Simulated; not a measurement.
# Y2Cl2O2, a composed functional: a self-consistent calculation at fixed positions

Program: an electronic-structure code (development build), plane waves with its own PAW datasets. The cell is a known structure type with other elements put in, at an estimated volume. It was generated, and needn't be a real material.

## Input

Lengths are in Å, energies in eV and positions fractional. Keys for the starting density, mixing and convergence are left out.

```yaml
crystal:
  lattice:
    - [4.196427, 0.0, 0.0]
    - [-2.098213, 3.634214, 0.0]
    - [-2.098213, 1.211405, 6.95905]
  atoms:
    - { symbol: "Y", position: [0.2412, 0.7588, 0.7236] }
    - { symbol: "Y", position: [0.7588, 0.2412, 0.2764] }
    - { symbol: Cl, position: [0.372, 0.628, 0.116] }
    - { symbol: Cl, position: [0.628, 0.372, 0.884] }
    - { symbol: O, position: [0.117, 0.883, 0.351] }
    - { symbol: O, position: [0.883, 0.117, 0.649] }
kpoints:
  mp_grid: { grid: [3, 3, 2], shift: [0, 0, 0] }
magnetization:
  spin_polarized: false
scf:
  occupations: { method: fermi_dirac }
hamiltonian:
  pseudopotentials: { kind: paw }
  xc:
    exchange: pbe
    correlation: pbe
    exx: { coeff: 0.408, omega: 0.241 }
basis:
  ecutwfc: 420
```

## Result

The hybrid ran on the mesh above. Its free energy and density were then corrected to a 5×5×3 mesh, by adding the change that a PBE run showed between the two meshes.

- Free energy: -11011.9309 eV per cell, -1835.3218 eV per atom (its zero depends on the PAW datasets)
- Valence electrons: 48
- k-points at the start of the run: 8
- Spin: not polarised

Electrons near each atom are the smooth valence density's integral over a sphere (radii in Å: Y 1.40, Cl 1.28, O 0.95). The spheres may overlap, only waves up to 11 Å⁻¹ are summed, and the values aren't ionic charges.

| Atom | Electrons |
|---|---|
| Y 1 | 8.69 |
| Y 2 | 8.69 |
| Cl 3 | 6.46 |
| Cl 4 | 6.46 |
| O 5 | 5.65 |
| O 6 | 5.65 |

Long-wave Fourier components of the smooth valence density, as its integral over the cell times exp(-iG·r), in electrons:

| h k l | d, Å | Re | Im |
|---|---|---|---|
| 0 0 1 | 6.959 | -0.76 | 0.00 |
| 0 1 0 | 3.580 | 2.25 | 0.00 |
| 1 0 0 | 3.580 | 2.25 | 0.00 |
| 1 -1 -1 | 3.580 | 2.25 | 0.00 |
| 0 0 2 | 3.479 | -13.5 | 0.00 |
| 1 -1 0 | 3.432 | -11.2 | 0.00 |
| 0 1 1 | 3.432 | -11.2 | 0.00 |
| 1 0 -1 | 3.432 | -11.2 | 0.00 |
| 1 0 1 | 2.982 | -6.08 | 0.00 |
| 0 1 -1 | 2.982 | -6.08 | 0.00 |
| 1 -1 -2 | 2.982 | -6.08 | 0.00 |
| 1 -1 1 | 2.741 | -0.94 | 0.00 |
| 0 1 2 | 2.741 | -0.94 | 0.00 |
| 1 0 -2 | 2.741 | -0.94 | 0.00 |

This state isn't known to be the ground state.
